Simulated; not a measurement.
# Lu7Te2Pd2, PBE: a self-consistent calculation at fixed positions

Program: an electronic-structure code (development build), plane waves with its own PAW datasets. The cell is disordered. It was generated, and needn't be a real material.

## Input

Lengths are in Å, energies in eV and positions fractional. Keys for the starting density, mixing and convergence are left out.

```yaml
crystal:
  lattice:
    - [7.443121, 0.147897, -1.009796]
    - [0.155711, 6.240616, 0.161459]
    - [-0.17079, 0.442453, 6.628419]
  atoms:
    - { symbol: Lu, position: [0.536328, 0.27156, 0.597262] }
    - { symbol: Te, position: [0.153258, 0.350868, 0.743087] }
    - { symbol: Lu, position: [0.797284, 0.297321, 0.250243] }
    - { symbol: Lu, position: [0.203119, 0.944939, 0.558675] }
    - { symbol: Pd, position: [0.428752, 0.410524, 0.032006] }
    - { symbol: Pd, position: [0.894968, 0.077445, 0.797192] }
    - { symbol: Lu, position: [0.249491, 0.999467, 0.079337] }
    - { symbol: Lu, position: [0.182234, 0.514719, 0.317431] }
    - { symbol: Lu, position: [0.849918, 0.662903, 0.576066] }
    - { symbol: Lu, position: [0.575389, 0.809625, 0.871278] }
    - { symbol: Te, position: [0.899278, 0.857031, 0.168837] }
kpoints:
  mp_grid: { grid: [3, 3, 3], shift: [0.0, 0.5, 0.0] }
magnetization:
  spin_polarized: false
scf:
  occupations: { method: fermi_dirac, width: 0.0654 }
  lower_state_search: "off"
hamiltonian:
  pseudopotentials: { kind: paw }
  xc: pbe
basis:
  ecutwfc: 420
```

## Result

- Free energy: -131034.3396 eV per cell, -11912.2127 eV per atom (its zero depends on the PAW datasets)
- Energy extrapolated to zero smearing: -131034.2540 eV per cell
- Valence electrons: 243
- k-points at the start of the run: 14
- Spin: not polarised

Electrons near each atom are the smooth valence density's integral over a sphere (radii in Å: Lu 1.40, Te 1.40, Pd 1.40). The spheres may overlap, only waves up to 11 Å⁻¹ are summed, and the values aren't ionic charges.

| Atom | Electrons |
|---|---|
| Lu 1 | 22.81 |
| Te 2 | 14.29 |
| Lu 3 | 22.80 |
| Lu 4 | 22.93 |
| Pd 5 | 17.26 |
| Pd 6 | 17.32 |
| Lu 7 | 22.88 |
| Lu 8 | 22.95 |
| Lu 9 | 22.90 |
| Lu 10 | 22.88 |
| Te 11 | 14.33 |

Long-wave Fourier components of the smooth valence density, as its integral over the cell times exp(-iG·r), in electrons:

| h k l | d, Å | Re | Im |
|---|---|---|---|
| 1 0 0 | 7.406 | 11.5 | -10.1 |
| 0 0 1 | 6.529 | -6.71 | 7.96 |
| 0 1 0 | 6.208 | 9.21 | -10.4 |
| 1 0 -1 | 5.349 | -11.1 | 15.7 |
| 1 1 0 | 4.896 | 4.72 | 6.01 |
| 0 1 1 | 4.741 | 14.1 | 24.7 |
| 1 -1 0 | 4.631 | 12.9 | -22.4 |
| 1 0 1 | 4.545 | -32.1 | -22.5 |
| 0 1 -1 | 4.291 | 28.2 | -19.2 |
| 1 -1 -1 | 4.137 | 29.6 | 11.4 |
| 1 1 -1 | 3.973 | -4.77 | 4.48 |
| 1 1 1 | 3.863 | 15.3 | -39.4 |
| 2 0 0 | 3.703 | -29.7 | 3.48 |
| 1 -1 1 | 3.498 | 13.8 | 64.8 |

This state isn't known to be the ground state.
